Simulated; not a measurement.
# Pb2Li2, PBE: a self-consistent calculation at fixed positions

Program: an electronic-structure code (development build), plane waves with its own PAW datasets. The cell is strained, with displaced atoms. It was generated, and needn't be a real material.

## Input

Lengths are in Å, energies in eV and positions fractional. Keys for the starting density, mixing and convergence are left out.

```yaml
crystal:
  lattice:
    - [3.451705, -0.015155, -3.539644]
    - [0.03834, 3.534919, 0.053495]
    - [3.37796, 0.091835, 3.465899]
  atoms:
    - { symbol: Pb, position: [0.986601, 0.001726, 0.001019] }
    - { symbol: Pb, position: [0.514024, 0.993469, 0.501953] }
    - { symbol: Li, position: [0.991303, 0.521475, 0.495132] }
    - { symbol: Li, position: [0.513184, 0.507561, 0.999869] }
kpoints:
  mp_grid: { grid: [4, 5, 4], shift: [0.0, 0.5, 0.0] }
magnetization:
  spin_polarized: false
scf:
  occupations: { method: methfessel_paxton, width: 0.036 }
  lower_state_search: "off"
hamiltonian:
  pseudopotentials: { kind: paw }
  xc: pbe
basis:
  ecutwfc: 420
```

## Result

- Free energy: -24223.2164 eV per cell, -6055.8041 eV per atom (its zero depends on the PAW datasets)
- Energy extrapolated to zero smearing: -24223.2163 eV per cell
- Valence electrons: 34
- k-points at the start of the run: 42
- Spin: not polarised

Electrons near each atom are the smooth valence density's integral over a sphere (radii in Å: Pb 1.40, Li 1.40). The spheres may overlap, only waves up to 11 Å⁻¹ are summed, and the values aren't ionic charges.

| Atom | Electrons |
|---|---|
| Pb 1 | 12.06 |
| Pb 2 | 12.06 |
| Li 3 | 2.68 |
| Li 4 | 2.68 |

Long-wave Fourier components of the smooth valence density, as its integral over the cell times exp(-iG·r), in electrons:

| h k l | d, Å | Re | Im |
|---|---|---|---|
| 1 0 0 | 4.942 | 0.01 | 2.19 |
| 0 1 0 | 3.533 | 13.4 | 0.64 |
| 1 0 -1 | 3.501 | 13.3 | 0.25 |
| 1 0 1 | 3.414 | 13.0 | -0.20 |
| 0 1 1 | 2.905 | -0.01 | -0.43 |
| 1 -1 0 | 2.881 | 0.06 | 1.18 |
| 1 1 0 | 2.867 | -0.02 | 0.75 |
| 0 1 -1 | 2.804 | -0.01 | -0.61 |
| 1 -1 -1 | 2.526 | 15.4 | 0.11 |
| 1 1 1 | 2.483 | 15.1 | -0.25 |
| 2 0 0 | 2.471 | 14.9 | -0.14 |
| 1 1 -1 | 2.449 | 14.8 | -0.14 |
| 1 -1 1 | 2.428 | 14.6 | 0.00 |
| 0 0 2 | 2.418 | 14.6 | -0.11 |

This state isn't known to be the ground state.
